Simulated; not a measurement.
# Ti4As4, HSE06: a self-consistent calculation at fixed positions

Program: an electronic-structure code (development build), plane waves with its own PAW datasets. The cell is a known structure type with other elements put in, at an estimated volume. It was generated, and needn't be a real material.

## Input

Lengths are in Å, energies in eV and positions fractional. Keys for the starting density, mixing and convergence are left out.

```yaml
crystal:
  lattice:
    - [3.683374, 0.0, 0.0]
    - [-1.841687, 3.189898, 0.0]
    - [0.0, 0.0, 12.319853]
  atoms:
    - { symbol: Ti, position: [0.33333, 0.66667, 0.125] }
    - { symbol: Ti, position: [0.66666, 0.33333, 0.625] }
    - { symbol: Ti, position: [0.33333, 0.66667, 0.375] }
    - { symbol: Ti, position: [0.66667, 0.33334, 0.875] }
    - { symbol: As, position: [0.0, 0.0, 0.0] }
    - { symbol: As, position: [0.0, 0.0, 0.5] }
    - { symbol: As, position: [0.66667, 0.33333, 0.25] }
    - { symbol: As, position: [0.33334, 0.66667, 0.75] }
kpoints:
  mp_grid: { grid: [4, 4, 1], shift: [0, 0, 0] }
magnetization:
  spin_polarized: false
scf:
  occupations: { method: fermi_dirac }
hamiltonian:
  pseudopotentials: { kind: paw }
  xc: hse06
basis:
  ecutwfc: 420
```

## Result

The hybrid ran on the mesh above. Its free energy and density were then corrected to a 6×6×2 mesh, by adding the change that a PBE run showed between the two meshes.

- Free energy: -29432.6913 eV per cell, -3679.0864 eV per atom (its zero depends on the PAW datasets)
- Valence electrons: 108
- k-points at the start of the run: 4
- Spin: not polarised

Electrons near each atom are the smooth valence density's integral over a sphere (radii in Å: Ti 1.40, As 1.40). The spheres may overlap, only waves up to 11 Å⁻¹ are summed, and the values aren't ionic charges.

| Atom | Electrons |
|---|---|
| Ti 1 | 10.82 |
| Ti 2 | 10.82 |
| Ti 3 | 10.82 |
| Ti 4 | 10.82 |
| As 5 | 14.37 |
| As 6 | 14.37 |
| As 7 | 14.35 |
| As 8 | 14.35 |

Long-wave Fourier components of the smooth valence density, as its integral over the cell times exp(-iG·r), in electrons:

| h k l | d, Å | Re | Im |
|---|---|---|---|
| 0 0 2 | 6.160 | -0.06 | 0.00 |
| 0 1 0 | 3.190 | -4.63 | 0.00 |
| 1 0 0 | 3.190 | -4.63 | 0.00 |
| 1 -1 0 | 3.190 | -4.63 | 0.00 |
| 0 1 1 | 3.088 | 0.30 | 0.00 |
| 0 1 -1 | 3.088 | -0.30 | 0.00 |
| 1 0 1 | 3.088 | -0.30 | 0.00 |
| 1 0 -1 | 3.088 | 0.30 | 0.00 |
| 1 -1 1 | 3.088 | 0.30 | 0.00 |
| 1 -1 -1 | 3.088 | -0.30 | 0.00 |
| 0 0 4 | 3.080 | 11.8 | 0.00 |
| 0 1 2 | 2.833 | 29.1 | 0.00 |
| 0 1 -2 | 2.833 | 29.1 | 0.00 |
| 1 0 2 | 2.833 | 29.1 | 0.00 |

This state isn't known to be the ground state.
